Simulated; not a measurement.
# PdZn, PBE: a self-consistent calculation at fixed positions

Program: an electronic-structure code (development build), plane waves with its own PAW datasets. The cell is a known structure type with other elements put in, then strained and with its atoms displaced. It was generated, and needn't be a real material.

## Input

Lengths are in Å, energies in eV and positions fractional. Keys for the starting density, mixing and convergence are left out.

```yaml
crystal:
  lattice:
    - [2.969029, 8.1e-05, -0.000141]
    - [8.1e-05, 2.969749, 0.000583]
    - [-0.000141, 0.000583, 2.969178]
  atoms:
    - { symbol: Pd, position: [0.00923, 0.93038, 0.938926] }
    - { symbol: Zn, position: [0.446974, 0.409444, 0.499716] }
kpoints:
  mp_grid: { grid: [6, 6, 6], shift: [0.0, 0.0, 0.0] }
magnetization:
  spin_polarized: false
scf:
  occupations: { method: fermi_dirac }
  lower_state_search: "off"
hamiltonian:
  pseudopotentials: { kind: paw }
  xc: pbe
basis:
  ecutwfc: 420
```

## Result

- Free energy: -10292.5545 eV per cell, -5146.2772 eV per atom (its zero depends on the PAW datasets)
- Energy extrapolated to zero smearing: -10292.5388 eV per cell
- Valence electrons: 30
- k-points at the start of the run: 112
- Spin: not polarised

Electrons near each atom are the smooth valence density's integral over a sphere (radii in Å: Pd 1.40, Zn 1.40). The spheres may overlap, only waves up to 11 Å⁻¹ are summed, and the values aren't ionic charges.

| Atom | Electrons |
|---|---|
| Pd 1 | 17.58 |
| Zn 2 | 11.86 |

Long-wave Fourier components of the smooth valence density, as its integral over the cell times exp(-iG·r), in electrons:

| h k l | d, Å | Re | Im |
|---|---|---|---|
| 0 1 0 | 2.970 | 3.41 | 0.37 |
| 0 0 1 | 2.969 | 2.33 | 4.34 |
| 1 0 0 | 2.969 | 3.62 | -3.44 |
| 0 1 1 | 2.100 | 11.0 | 9.38 |
| 1 1 0 | 2.100 | 11.5 | 8.12 |
| 1 -1 0 | 2.100 | 13.4 | -5.31 |
| 1 0 -1 | 2.100 | 13.4 | -1.23 |
| 1 0 1 | 2.099 | 13.8 | 4.71 |
| 0 1 -1 | 2.099 | 13.5 | 3.98 |
| 1 -1 -1 | 1.715 | -1.78 | -3.07 |
| 1 1 1 | 1.714 | 0.67 | -0.44 |
| 1 1 -1 | 1.714 | 2.23 | -4.38 |
| 1 -1 1 | 1.714 | 0.24 | 0.66 |
| 0 2 0 | 1.485 | 4.64 | 7.50 |

This state isn't known to be the ground state.
